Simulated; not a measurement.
# Pb4CdS7, revPBE: a self-consistent calculation at fixed positions

Program: an electronic-structure code (development build), plane waves with its own PAW datasets. The cell is a known structure type with other elements put in, at an estimated volume. It was generated, and needn't be a real material.

## Input

Lengths are in Å, energies in eV and positions fractional. Keys for the starting density, mixing and convergence are left out.

```yaml
crystal:
  lattice:
    - [0.0, 4.039614, 0.0]
    - [6.496108, -2.019807, 0.0]
    - [2.988848, 0.0, -11.657694]
  atoms:
    - { symbol: Pb, position: [0.12117, 0.24234, 0.07517] }
    - { symbol: Pb, position: [0.87883, 0.75766, 0.92483] }
    - { symbol: Pb, position: [0.32044, 0.64088, 0.33851] }
    - { symbol: Pb, position: [0.67956, 0.35912, 0.66149] }
    - { symbol: Cd, position: [0.0, 0.0, 0.5] }
    - { symbol: S, position: [0.9703, 0.9406, 0.3067] }
    - { symbol: S, position: [0.0297, 0.0594, 0.6933] }
    - { symbol: S, position: [0.2552, 0.5104, 0.8564] }
    - { symbol: S, position: [0.7448, 0.4896, 0.1436] }
    - { symbol: S, position: [0.3536, 0.7072, 0.5475] }
    - { symbol: S, position: [0.6464, 0.2928, 0.4525] }
    - { symbol: S, position: [0.5, 0.0, 0.0] }
kpoints:
  mp_grid: { grid: [5, 3, 2], shift: [0.0, 0.5, 0.0] }
magnetization:
  spin_polarized: false
scf:
  occupations: { method: fermi_dirac }
  lower_state_search: "off"
hamiltonian:
  pseudopotentials: { kind: paw }
  xc: revpbe
basis:
  ecutwfc: 420
```

## Result

- Free energy: -62263.8241 eV per cell, -5188.6520 eV per atom (its zero depends on the PAW datasets)
- Energy extrapolated to zero smearing: -62263.7062 eV per cell
- Valence electrons: 118
- k-points at the start of the run: 16
- Spin: not polarised

Electrons near each atom are the smooth valence density's integral over a sphere (radii in Å: Pb 1.40, Cd 1.40, S 1.32). The spheres may overlap, only waves up to 11 Å⁻¹ are summed, and the values aren't ionic charges.

| Atom | Electrons |
|---|---|
| Pb 1 | 11.85 |
| Pb 2 | 11.85 |
| Pb 3 | 11.88 |
| Pb 4 | 11.88 |
| Cd 5 | 18.78 |
| S 6 | 5.26 |
| S 7 | 5.26 |
| S 8 | 5.15 |
| S 9 | 5.15 |
| S 10 | 5.23 |
| S 11 | 5.23 |
| S 12 | 5.20 |

Long-wave Fourier components of the smooth valence density, as its integral over the cell times exp(-iG·r), in electrons:

| h k l | d, Å | Re | Im |
|---|---|---|---|
| 0 0 1 | 11.658 | -11.9 | 0.00 |
| 0 1 0 | 6.293 | 5.89 | 0.00 |
| 0 1 1 | 6.221 | -6.14 | 0.00 |
| 0 0 2 | 5.829 | 24.2 | 0.00 |
| 0 1 -1 | 5.039 | -15.0 | 0.00 |
| 0 1 2 | 4.930 | -8.05 | 0.00 |
| 0 0 3 | 3.886 | 4.67 | 0.00 |
| 1 0 0 | 3.846 | 19.6 | 0.00 |
| 1 -1 0 | 3.846 | 19.6 | 0.00 |
| 0 1 -2 | 3.828 | 45.3 | 0.00 |
| 0 1 3 | 3.749 | -32.7 | 0.00 |
| 1 0 1 | 3.738 | -12.6 | 0.00 |
| 1 -1 -1 | 3.738 | -12.6 | 0.00 |
| 1 0 -1 | 3.573 | 9.11 | 0.00 |

This state isn't known to be the ground state.
